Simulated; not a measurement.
# F3KOs, a composed functional: a self-consistent calculation at fixed positions

Program: an electronic-structure code (development build), plane waves with its own PAW datasets. The cell is a known structure type with other elements put in, at an estimated volume. It was generated, and needn't be a real material.

## Input

Lengths are in Å, energies in eV and positions fractional. Keys for the starting density, mixing and convergence are left out.

```yaml
crystal:
  lattice:
    - [4.167587, 0.0, 0.0]
    - [0.0, 4.167587, 0.0]
    - [0.0, 0.0, 4.167587]
  atoms:
    - { symbol: F, position: [0.5, 0.0, 0.0], spin: 0.0 }
    - { symbol: F, position: [0.0, 0.5, 0.0], spin: 0.0 }
    - { symbol: F, position: [0.0, 0.0, 0.5], spin: 0.0 }
    - { symbol: K, position: [0.5, 0.5, 0.5], spin: 0.0 }
    - { symbol: Os, position: [0.0, 0.0, 0.0], spin: 2.0 }
kpoints:
  mp_grid: { grid: [3, 3, 3], shift: [0, 0, 0] }
magnetization:
  spin_polarized: true
scf:
  occupations: { method: fermi_dirac }
hamiltonian:
  pseudopotentials: { kind: paw }
  xc: { preset: r2scan0, exx: 0.326 }
basis:
  ecutwfc: 500
```

## Result

The hybrid ran on the mesh above. Its free energy and density were then corrected to a 4×4×4 mesh, by adding the change that an r2SCAN run showed between the two meshes.

- Free energy: -15362.2102 eV per cell, -3072.4420 eV per atom (its zero depends on the PAW datasets)
- Valence electrons: 46
- k-points at the start of the run: 4
- Spin: collinear, with every site's spin moment under 0.01 μB

Electrons near each atom are the smooth valence density's integral over a sphere (radii in Å: F 0.96, K 1.40, Os 1.40). The spheres may overlap, only waves up to 11 Å⁻¹ are summed, and the values aren't ionic charges.

| Atom | Electrons |
|---|---|
| F 1 | 6.81 |
| F 2 | 6.81 |
| F 3 | 6.81 |
| K 4 | 7.82 |
| Os 5 | 14.88 |

Long-wave Fourier components of the smooth valence density, as its integral over the cell times exp(-iG·r), in electrons:

| h k l | d, Å | Re | Im |
|---|---|---|---|
| 0 0 1 | 4.168 | 11.5 | 0.00 |
| 0 1 0 | 4.168 | 11.5 | 0.00 |
| 1 0 0 | 4.168 | 11.5 | 0.00 |
| 0 1 1 | 2.947 | 8.44 | 0.00 |
| 0 1 -1 | 2.947 | 8.44 | 0.00 |
| 1 0 1 | 2.947 | 8.44 | 0.00 |
| 1 0 -1 | 2.947 | 8.44 | 0.00 |
| 1 1 0 | 2.947 | 8.44 | 0.00 |
| 1 -1 0 | 2.947 | 8.44 | 0.00 |
| 1 1 1 | 2.406 | -11.2 | 0.00 |
| 1 1 -1 | 2.406 | -11.2 | 0.00 |
| 1 -1 1 | 2.406 | -11.2 | 0.00 |
| 1 -1 -1 | 2.406 | -11.2 | 0.00 |
| 0 0 2 | 2.084 | 21.2 | 0.00 |

This state isn't known to be the ground state.
